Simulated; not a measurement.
# Rh4Sn4, a composed functional: a self-consistent calculation at fixed positions

Program: an electronic-structure code (development build), plane waves with its own PAW datasets. The cell is a known structure type with other elements put in, then strained and with its atoms displaced. It was generated, and needn't be a real material.

## Input

Lengths are in Å, energies in eV and positions fractional. Keys for the starting density, mixing and convergence are left out.

```yaml
crystal:
  lattice:
    - [5.080445, -0.151888, -0.04985]
    - [-0.151226, 4.987648, 0.062097]
    - [2.347229, -0.004118, 5.411568]
  atoms:
    - { symbol: Rh, position: [0.22324, 0.860501, 0.066934] }
    - { symbol: Rh, position: [0.251991, 0.301527, 0.415082] }
    - { symbol: Rh, position: [0.808574, 0.176483, 0.869616] }
    - { symbol: Rh, position: [0.705513, 0.626975, 0.570588] }
    - { symbol: Sn, position: [0.178347, 0.868475, 0.625236] }
    - { symbol: Sn, position: [0.301919, 0.35264, 0.924608] }
    - { symbol: Sn, position: [0.800036, 0.059025, 0.354551] }
    - { symbol: Sn, position: [0.735102, 0.629557, 0.091936] }
kpoints:
  mp_grid: { grid: [2, 2, 2], shift: [0, 0, 0] }
magnetization:
  spin_polarized: false
scf:
  occupations: { method: fermi_dirac, width: 0.0446 }
hamiltonian:
  pseudopotentials: { kind: paw }
  xc:
    exchange: pbe
    correlation: pbe
    exx: { coeff: 0.383, omega: 0.15 }
basis:
  ecutwfc: 420
```

## Result

The hybrid ran on the mesh above. Its free energy and density were then corrected to a 4×4×4 mesh, by adding the change that a PBE run showed between the two meshes.

- Free energy: -49748.4211 eV per cell, -6218.5526 eV per atom (its zero depends on the PAW datasets)
- Valence electrons: 124
- k-points at the start of the run: 8
- Spin: not polarised

Electrons near each atom are the smooth valence density's integral over a sphere (radii in Å: Rh 1.40, Sn 1.40). The spheres may overlap, only waves up to 11 Å⁻¹ are summed, and the values aren't ionic charges.

| Atom | Electrons |
|---|---|
| Rh 1 | 16.61 |
| Rh 2 | 16.42 |
| Rh 3 | 16.51 |
| Rh 4 | 16.46 |
| Sn 5 | 12.49 |
| Sn 6 | 12.47 |
| Sn 7 | 12.56 |
| Sn 8 | 12.42 |

Long-wave Fourier components of the smooth valence density, as the integral over the cell of the density times exp(-iG·r), in electrons:

| h k l | d, Å | Re | Im |
|---|---|---|---|
| 0 0 1 | 5.433 | 2.23 | 1.59 |
| 0 1 0 | 4.980 | 4.57 | -1.80 |
| 1 0 0 | 4.673 | 6.93 | -0.22 |
| 1 0 1 | 4.518 | -2.54 | -2.47 |
| 0 1 1 | 3.716 | 3.70 | -3.00 |
| 0 1 -1 | 3.628 | 0.12 | 1.86 |
| 1 -1 0 | 3.524 | 18.3 | -4.48 |
| 1 -1 1 | 3.420 | -12.8 | -7.96 |
| 1 1 0 | 3.303 | 8.02 | -6.17 |
| 1 1 1 | 3.277 | 16.5 | 9.69 |
| 1 0 -1 | 3.010 | 2.55 | -3.18 |
| 1 0 2 | 2.887 | -4.94 | -7.14 |
| 0 0 2 | 2.717 | 22.3 | 2.50 |
| 1 -1 -1 | 2.642 | -14.9 | 3.11 |

This state isn't known to be the ground state.
